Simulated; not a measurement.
# CrCuO2, HSE06: a self-consistent calculation at fixed positions

Program: an electronic-structure code (development build), plane waves with its own PAW datasets. The cell is a known structure type with other elements put in, at an estimated volume. It was generated, and needn't be a real material.

## Input

Lengths are in Å, energies in eV and positions fractional. Keys for the starting density, mixing and convergence are left out.

```yaml
crystal:
  lattice:
    - [3.07277974, 0.0, 0.0]
    - [-1.53638936, 2.66110723, 0.0]
    - [0.0, -1.77406813, 5.7175387]
  atoms:
    - { symbol: Cr, position: [0.5, 0.0, 0.5], spin: 3.0 }
    - { symbol: Cu, position: [0.0, 0.0, 0.0], spin: 1.0 }
    - { symbol: O, position: [0.111, 0.222, 0.333], spin: 0.0 }
    - { symbol: O, position: [0.889, 0.778, 0.667], spin: 0.0 }
kpoints:
  mp_grid: { grid: [4, 4, 2], shift: [0, 0, 0] }
magnetization:
  spin_polarized: true
scf:
  occupations: { method: fermi_dirac }
hamiltonian:
  pseudopotentials: { kind: paw }
  xc: hse06
basis:
  ecutwfc: 420
```

## Result

The hybrid ran on the mesh above. Its free energy and density were then corrected to a 7×7×3 mesh, by adding the change that a PBE run showed between the two meshes.

- Free energy: -11136.9772 eV per cell, -2784.2443 eV per atom (its zero depends on the PAW datasets)
- Valence electrons: 45
- k-points at the start of the run: 14
- Spin: collinear
- Total spin moment of the cell: about 3.0 μB

Electrons near each atom are the smooth valence density's integral over a sphere (radii in Å: Cr 1.40, Cu 1.40, O 0.95). The spheres may overlap, only waves up to 11 Å⁻¹ are summed, and the values aren't ionic charges. The spin moments are the program's own, from other spheres that don't overlap.

| Atom | Electrons | Spin moment, μB |
|---|---|---|
| Cr 1 | 13.81 | 2.52 |
| Cu 2 | 18.74 | 0.00 |
| O 3 | 5.79 | -0.01 |
| O 4 | 5.79 | -0.01 |

Long-wave Fourier components of the smooth valence density, as its integral over the cell times exp(-iG·r), in electrons:

| h k l | d, Å | Re | Im |
|---|---|---|---|
| 0 0 1 | 5.718 | -0.28 | 0.00 |
| 0 0 2 | 2.859 | 18.9 | 0.00 |
| 0 1 -1 | 2.630 | 11.5 | 0.00 |
| 1 0 0 | 2.630 | 11.5 | 0.00 |
| 1 -1 0 | 2.630 | 11.5 | 0.00 |
| 1 0 -1 | 2.542 | 23.0 | 0.00 |
| 0 1 0 | 2.542 | 23.0 | 0.00 |
| 1 -1 1 | 2.542 | 23.0 | 0.00 |
| 0 1 -2 | 2.261 | 13.4 | 0.00 |
| 1 0 1 | 2.261 | 13.4 | 0.00 |
| 1 -1 -1 | 2.261 | 13.4 | 0.00 |
| 0 1 1 | 2.103 | -1.13 | 0.00 |
| 1 0 -2 | 2.103 | -1.13 | 0.00 |
| 1 -1 2 | 2.103 | -1.13 | 0.00 |

This state isn't known to be the ground state. A hybrid can settle in a wrong state on a partly filled d or f shell, so these values are doubtful.
